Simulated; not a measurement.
# F6Cl2Sn4, a composed functional: a self-consistent calculation at fixed positions

Program: an electronic-structure code (development build), plane waves with its own PAW datasets. The cell is a known structure type with other elements put in, at an estimated volume. It was generated, and needn't be a real material.

## Input

Lengths are in Å, energies in eV and positions fractional. Keys for the starting density, mixing and convergence are left out.

```yaml
crystal:
  lattice:
    - [0.0, 4.140512, 0.0]
    - [6.395012, -2.070256, 0.0]
    - [0.0, 0.0, -8.847491]
  atoms:
    - { symbol: F, position: [0.2085, 0.417, 0.462] }
    - { symbol: F, position: [0.7915, 0.583, 0.962] }
    - { symbol: F, position: [0.2085, 0.417, 0.038] }
    - { symbol: F, position: [0.7915, 0.583, 0.538] }
    - { symbol: Cl, position: [0.0167, 0.0334, 0.75] }
    - { symbol: Cl, position: [0.9833, 0.9666, 0.25] }
    - { symbol: F, position: [0.2887, 0.5774, 0.75] }
    - { symbol: F, position: [0.7113, 0.4226, 0.25] }
    - { symbol: Sn, position: [0.362, 0.724, 0.5641] }
    - { symbol: Sn, position: [0.638, 0.276, 0.0641] }
    - { symbol: Sn, position: [0.362, 0.724, 0.9359] }
    - { symbol: Sn, position: [0.638, 0.276, 0.4359] }
kpoints:
  mp_grid: { grid: [5, 3, 2], shift: [0.5, 0.0, 0.0] }
magnetization:
  spin_polarized: false
scf:
  occupations: { method: gaussian, width: 0.0622 }
  lower_state_search: "off"
hamiltonian:
  pseudopotentials: { kind: paw }
  xc:
    exchange: { pbe: { weight: 1.0, kappa: 0.478, mu: 0.1588 } }
    correlation: { pbe: { weight: 1.0, beta: 0.0338 } }
basis:
  ecutwfc: 420
```

## Result

- Free energy: -30895.5521 eV per cell, -2574.6293 eV per atom (its zero depends on the PAW datasets)
- Energy extrapolated to zero smearing: -30895.5521 eV per cell
- Valence electrons: 112
- k-points at the start of the run: 16
- Spin: not polarised

Electrons near each atom are the smooth valence density's integral over a sphere (radii in Å: F 0.96, Cl 1.28, Sn 1.40). The spheres may overlap, only waves up to 11 Å⁻¹ are summed, and the values aren't ionic charges.

| Atom | Electrons |
|---|---|
| F 1 | 6.73 |
| F 2 | 6.73 |
| F 3 | 6.73 |
| F 4 | 6.73 |
| Cl 5 | 6.12 |
| Cl 6 | 6.12 |
| F 7 | 6.86 |
| F 8 | 6.86 |
| Sn 9 | 12.38 |
| Sn 10 | 12.38 |
| Sn 11 | 12.38 |
| Sn 12 | 12.38 |

Long-wave Fourier components of the smooth valence density, as the integral over the cell of the density times exp(-iG·r), in electrons:

| h k l | d, Å | Re | Im |
|---|---|---|---|
| 0 1 0 | 6.395 | -30.2 | 0.00 |
| 0 1 1 | 5.183 | -23.8 | 0.00 |
| 0 1 -1 | 5.183 | 23.8 | 0.00 |
| 0 0 2 | 4.424 | 28.4 | 0.00 |
| 1 0 0 | 3.939 | -12.6 | 0.00 |
| 1 -1 0 | 3.939 | -12.6 | 0.00 |
| 0 1 2 | 3.638 | -20.4 | 0.00 |
| 0 1 -2 | 3.638 | -20.4 | 0.00 |
| 1 0 1 | 3.599 | 17.9 | 0.00 |
| 1 0 -1 | 3.599 | -17.9 | 0.00 |
| 1 -1 1 | 3.599 | -17.9 | 0.00 |
| 1 -1 -1 | 3.599 | 17.9 | 0.00 |
| 0 2 0 | 3.197 | -7.59 | 0.00 |
| 0 2 1 | 3.007 | 20.2 | 0.00 |

This state isn't known to be the ground state.
